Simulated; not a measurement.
# V2Ca2N2, a composed functional: a self-consistent calculation at fixed positions

Program: an electronic-structure code (development build), plane waves with its own PAW datasets. The cell is a known structure type with other elements put in, at an estimated volume. It was generated, and needn't be a real material.

## Input

Lengths are in Å, energies in eV and positions fractional. Keys for the starting density, mixing and convergence are left out.

```yaml
crystal:
  lattice:
    - [3.435275, 0.0, 0.0]
    - [0.0, 3.435275, 0.0]
    - [0.0, 0.0, 7.272776]
  atoms:
    - { symbol: V, position: [0.0, 0.5, 0.0839], spin: 2.0 }
    - { symbol: V, position: [0.5, 0.0, 0.9161], spin: -2.0 }
    - { symbol: Ca, position: [0.0, 0.5, 0.6503], spin: 0.0 }
    - { symbol: Ca, position: [0.5, 0.0, 0.3497], spin: 0.0 }
    - { symbol: "N", position: [0.0, 0.5, 0.33], spin: 0.0 }
    - { symbol: "N", position: [0.5, 0.0, 0.67], spin: 0.0 }
kpoints:
  mp_grid: { grid: [5, 5, 3], shift: [0, 0, 0] }
magnetization:
  spin_polarized: true
scf:
  occupations: { method: fermi_dirac, width: 0.127 }
hamiltonian:
  pseudopotentials: { kind: paw }
  xc: { preset: r2scan0, exx: 0.149 }
basis:
  ecutwfc: 500
```

## Result

- Free energy: -10248.4773 eV per cell, -1708.0795 eV per atom (its zero depends on the PAW datasets)
- Energy extrapolated to zero smearing: -10248.4573 eV per cell
- Valence electrons: 56
- k-points at the start of the run: 12
- Spin: collinear
- Total spin moment of the cell: about 0.0 μB

Electrons near each atom are the smooth valence density's integral over a sphere (radii in Å: V 1.40, Ca 1.40, N 1.02). The spheres may overlap, only waves up to 11 Å⁻¹ are summed, and the values aren't ionic charges. The spin moments are the program's own, from other spheres that don't overlap.

| Atom | Electrons | Spin moment, μB |
|---|---|---|
| V 1 | 12.56 | 0.74 |
| V 2 | 12.58 | -0.52 |
| Ca 3 | 8.75 | -0.01 |
| Ca 4 | 8.75 | -0.02 |
| N 5 | 5.01 | -0.11 |
| N 6 | 5.01 | 0.07 |

Long-wave Fourier components of the smooth valence density, as its integral over the cell times exp(-iG·r), in electrons:

| h k l | d, Å | Re | Im |
|---|---|---|---|
| 0 0 1 | 7.273 | 5.69 | -0.01 |
| 0 0 2 | 3.636 | 0.95 | 0.00 |
| 0 1 0 | 3.435 | 0.03 | 0.00 |
| 1 0 0 | 3.435 | -0.03 | 0.00 |
| 0 1 1 | 3.106 | 0.01 | 5.43 |
| 0 1 -1 | 3.106 | 0.01 | -5.43 |
| 1 0 1 | 3.106 | -0.01 | -5.43 |
| 1 0 -1 | 3.106 | -0.01 | 5.43 |
| 0 1 2 | 2.497 | 0.00 | 16.5 |
| 0 1 -2 | 2.497 | 0.00 | -16.5 |
| 1 0 2 | 2.497 | 0.00 | -16.5 |
| 1 0 -2 | 2.497 | 0.00 | 16.5 |
| 1 1 0 | 2.429 | -28.7 | 0.00 |
| 1 -1 0 | 2.429 | -28.7 | 0.00 |

This state isn't known to be the ground state. A hybrid can settle in a wrong state on a partly filled d or f shell, so these values are doubtful.
